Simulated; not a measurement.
# Cs2Ag2Cl4, PBE: a self-consistent calculation at fixed positions

Program: an electronic-structure code (development build), plane waves with its own PAW datasets. The cell is a known structure type with other elements put in, then strained and with its atoms displaced. It was generated, and needn't be a real material.

## Input

Lengths are in Å, energies in eV and positions fractional. Keys for the starting density, mixing and convergence are left out.

```yaml
crystal:
  lattice:
    - [-0.058063, 4.353937, -0.059558]
    - [9.713684, -2.303201, -0.042069]
    - [0.042955, 0.077412, -5.704938]
  atoms:
    - { symbol: Cs, position: [0.657, 0.185803, 0.684669] }
    - { symbol: Cs, position: [0.508732, 0.848584, 0.250768] }
    - { symbol: Ag, position: [0.181071, 0.425408, 0.329137] }
    - { symbol: Ag, position: [0.774903, 0.601258, 0.781581] }
    - { symbol: Cl, position: [0.895139, 0.878277, 0.758795] }
    - { symbol: Cl, position: [0.167496, 0.164171, 0.234519] }
    - { symbol: Cl, position: [0.228781, 0.448042, 0.709575] }
    - { symbol: Cl, position: [0.766926, 0.536004, 0.258739] }
kpoints:
  mp_grid: { grid: [4, 2, 3], shift: [0.5, 0.5, 0.0] }
magnetization:
  spin_polarized: false
scf:
  occupations: { method: fermi_dirac }
  lower_state_search: "off"
hamiltonian:
  pseudopotentials: { kind: paw }
  xc: pbe
basis:
  ecutwfc: 420
```

## Result

- Free energy: -30849.2488 eV per cell, -3856.1561 eV per atom (its zero depends on the PAW datasets)
- Energy extrapolated to zero smearing: -30849.2488 eV per cell
- Valence electrons: 84
- k-points at the start of the run: 12
- Spin: not polarised

Electrons near each atom are the smooth valence density's integral over a sphere (radii in Å: Cs 1.40, Ag 1.40, Cl 1.28). The spheres may overlap, only waves up to 11 Å⁻¹ are summed, and the values aren't ionic charges.

| Atom | Electrons |
|---|---|
| Cs 1 | 6.71 |
| Cs 2 | 6.69 |
| Ag 3 | 18.27 |
| Ag 4 | 17.88 |
| Cl 5 | 6.20 |
| Cl 6 | 6.21 |
| Cl 7 | 6.39 |
| Cl 8 | 6.28 |

Long-wave Fourier components of the smooth valence density, as its integral over the cell times exp(-iG·r), in electrons:

| h k l | d, Å | Re | Im |
|---|---|---|---|
| 0 1 0 | 9.681 | -27.6 | -0.04 |
| 0 0 1 | 5.703 | -8.13 | 1.01 |
| 0 1 1 | 4.947 | -6.49 | 7.70 |
| 0 1 -1 | 4.881 | 17.4 | 7.35 |
| 0 2 0 | 4.841 | 15.2 | 0.40 |
| 1 -1 0 | 4.270 | 11.8 | 4.35 |
| 1 0 0 | 4.222 | 8.81 | 4.36 |
| 0 2 1 | 3.719 | 13.9 | -10.6 |
| 0 2 -1 | 3.663 | -20.5 | -4.82 |
| 1 -2 0 | 3.654 | -17.5 | -5.74 |
| 1 1 0 | 3.564 | -26.2 | -0.67 |
| 1 -1 1 | 3.458 | 23.2 | -4.93 |
| 1 0 1 | 3.443 | -26.4 | 8.23 |
| 1 -1 -1 | 3.380 | -17.1 | -14.1 |

This state isn't known to be the ground state.
